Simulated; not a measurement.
# Cd4Pd4Eu4, r2SCAN: a self-consistent calculation at fixed positions

Program: an electronic-structure code (development build), plane waves with its own PAW datasets. The cell matches entry 7222758 of the Crystallography Open Database, at 1.014 times its volume per atom.

## Input

Lengths are in Å, energies in eV and positions fractional. Keys for the starting density, mixing and convergence are left out.

```yaml
crystal:
  lattice:
    - [7.493865, 0.0, 0.0]
    - [0.0, 4.418557, 0.0]
    - [0.0, 0.0, 8.677371]
  atoms:
    - { symbol: Cd, position: [0.14035, 0.25, 0.06277] }
    - { symbol: Cd, position: [0.35965, 0.75, 0.56277] }
    - { symbol: Cd, position: [0.64035, 0.25, 0.43723] }
    - { symbol: Cd, position: [0.85965, 0.75, 0.93723] }
    - { symbol: Pd, position: [0.2651, 0.25, 0.37271] }
    - { symbol: Pd, position: [0.2349, 0.75, 0.87271] }
    - { symbol: Pd, position: [0.7651, 0.25, 0.12729] }
    - { symbol: Pd, position: [0.7349, 0.75, 0.62729] }
    - { symbol: Eu, position: [0.033, 0.25, 0.68027] }
    - { symbol: Eu, position: [0.467, 0.75, 0.18027] }
    - { symbol: Eu, position: [0.533, 0.25, 0.81973] }
    - { symbol: Eu, position: [0.967, 0.75, 0.31973] }
kpoints:
  mp_grid: { grid: [3, 4, 2], shift: [0.5, 0.5, 0.0] }
magnetization:
  spin_polarized: false
scf:
  occupations: { method: fermi_dirac, width: 0.1305 }
  lower_state_search: standard
hamiltonian:
  pseudopotentials: { kind: paw }
  xc: r2scan
basis:
  ecutwfc: 500
```

## Result

- Free energy: -96114.9863 eV per cell, -8009.5822 eV per atom (its zero depends on the PAW datasets)
- Energy extrapolated to zero smearing: -96114.5049 eV per cell
- Valence electrons: 220
- k-points at the start of the run: 12 (the crystal's symmetry wasn't imposed)
- Spin: not polarised

Electrons near each atom are the smooth valence density's integral over a sphere (radii in Å: Cd 1.40, Pd 1.40, Eu 1.40). The spheres may overlap, only waves up to 11 Å⁻¹ are summed, and the values aren't ionic charges.

| Atom | Electrons |
|---|---|
| Cd 1 | 18.81 |
| Cd 2 | 18.81 |
| Cd 3 | 18.81 |
| Cd 4 | 18.81 |
| Pd 5 | 17.30 |
| Pd 6 | 17.30 |
| Pd 7 | 17.30 |
| Pd 8 | 17.30 |
| Eu 9 | 14.66 |
| Eu 10 | 14.66 |
| Eu 11 | 14.66 |
| Eu 12 | 14.66 |

Long-wave Fourier components of the smooth valence density, as its integral over the cell times exp(-iG·r), in electrons:

| h k l | d, Å | Re | Im |
|---|---|---|---|
| 1 0 1 | 5.672 | 22.4 | 0.00 |
| 1 0 -1 | 5.672 | 22.4 | 0.00 |
| 0 0 2 | 4.339 | 12.4 | 0.00 |
| 0 1 1 | 3.938 | -21.6 | 0.00 |
| 0 1 -1 | 3.938 | 21.6 | 0.00 |
| 1 0 2 | 3.755 | 13.3 | 0.00 |
| 1 0 -2 | 3.755 | -13.3 | 0.00 |
| 2 0 0 | 3.747 | -23.6 | 0.00 |
| 1 1 1 | 3.486 | -2.24 | 0.00 |
| 1 1 -1 | 3.486 | -2.24 | 0.00 |
| 1 -1 1 | 3.486 | 2.25 | 0.00 |
| 1 -1 -1 | 3.486 | 2.25 | 0.00 |
| 2 0 1 | 3.440 | 0.46 | 0.00 |
| 2 0 -1 | 3.440 | -0.46 | 0.00 |

This state isn't known to be the ground state.
